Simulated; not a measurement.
# Ho2Sb4, PBE: a self-consistent calculation at fixed positions

Program: an electronic-structure code (development build), plane waves with its own PAW datasets. The cell is a known structure type with other elements put in, then strained and with its atoms displaced. It was generated, and needn't be a real material.

## Input

Lengths are in Å, energies in eV and positions fractional. Keys for the starting density, mixing and convergence are left out.

```yaml
crystal:
  lattice:
    - [0.171114, 4.335706, 4.223285]
    - [4.24029, 0.162575, 4.231824]
    - [4.362771, 4.466726, 0.040094]
  atoms:
    - { symbol: Ho, position: [0.966957, 0.040384, 0.003865] }
    - { symbol: Ho, position: [0.234158, 0.220429, 0.312821] }
    - { symbol: Sb, position: [0.683777, 0.534158, 0.676853] }
    - { symbol: Sb, position: [0.048011, 0.601294, 0.691066] }
    - { symbol: Sb, position: [0.606288, 0.645282, 0.146061] }
    - { symbol: Sb, position: [0.547384, 0.195976, 0.616157] }
kpoints:
  mp_grid: { grid: [4, 4, 4], shift: [0.5, 0.0, 0.0] }
magnetization:
  spin_polarized: false
scf:
  occupations: { method: fermi_dirac }
  lower_state_search: "off"
hamiltonian:
  pseudopotentials: { kind: paw }
  xc: pbe
basis:
  ecutwfc: 420
```

## Result

- Free energy: -48571.0495 eV per cell, -8095.1749 eV per atom (its zero depends on the PAW datasets)
- Energy extrapolated to zero smearing: -48570.3845 eV per cell
- Valence electrons: 102
- k-points at the start of the run: 32
- Spin: not polarised

Electrons near each atom are the smooth valence density's integral over a sphere (radii in Å: Ho 1.40, Sb 1.40). The spheres may overlap, only waves up to 11 Å⁻¹ are summed, and the values aren't ionic charges.

| Atom | Electrons |
|---|---|
| Ho 1 | 19.04 |
| Ho 2 | 18.97 |
| Sb 3 | 13.43 |
| Sb 4 | 13.46 |
| Sb 5 | 13.25 |
| Sb 6 | 13.31 |

Long-wave Fourier components of the smooth valence density, as its integral over the cell times exp(-iG·r), in electrons:

| h k l | d, Å | Re | Im |
|---|---|---|---|
| 1 1 1 | 5.045 | 5.08 | -3.22 |
| 0 0 1 | 4.982 | -0.69 | 4.08 |
| 0 1 0 | 4.798 | -4.62 | -13.5 |
| 1 0 0 | 4.783 | 4.36 | 4.65 |
| 1 0 1 | 4.312 | -1.58 | 12.1 |
| 0 1 1 | 4.208 | 6.66 | -1.62 |
| 1 1 0 | 4.207 | -4.27 | -7.40 |
| 1 1 2 | 3.121 | 27.0 | -1.96 |
| 2 1 1 | 3.022 | 28.8 | 4.96 |
| 0 1 -1 | 3.001 | 20.9 | 20.2 |
| 1 2 1 | 2.992 | 26.8 | -3.45 |
| 1 0 -1 | 2.959 | 27.7 | 3.70 |
| 1 -1 0 | 2.913 | 25.2 | -9.88 |
| 2 1 2 | 2.647 | 11.0 | -27.1 |

This state isn't known to be the ground state.
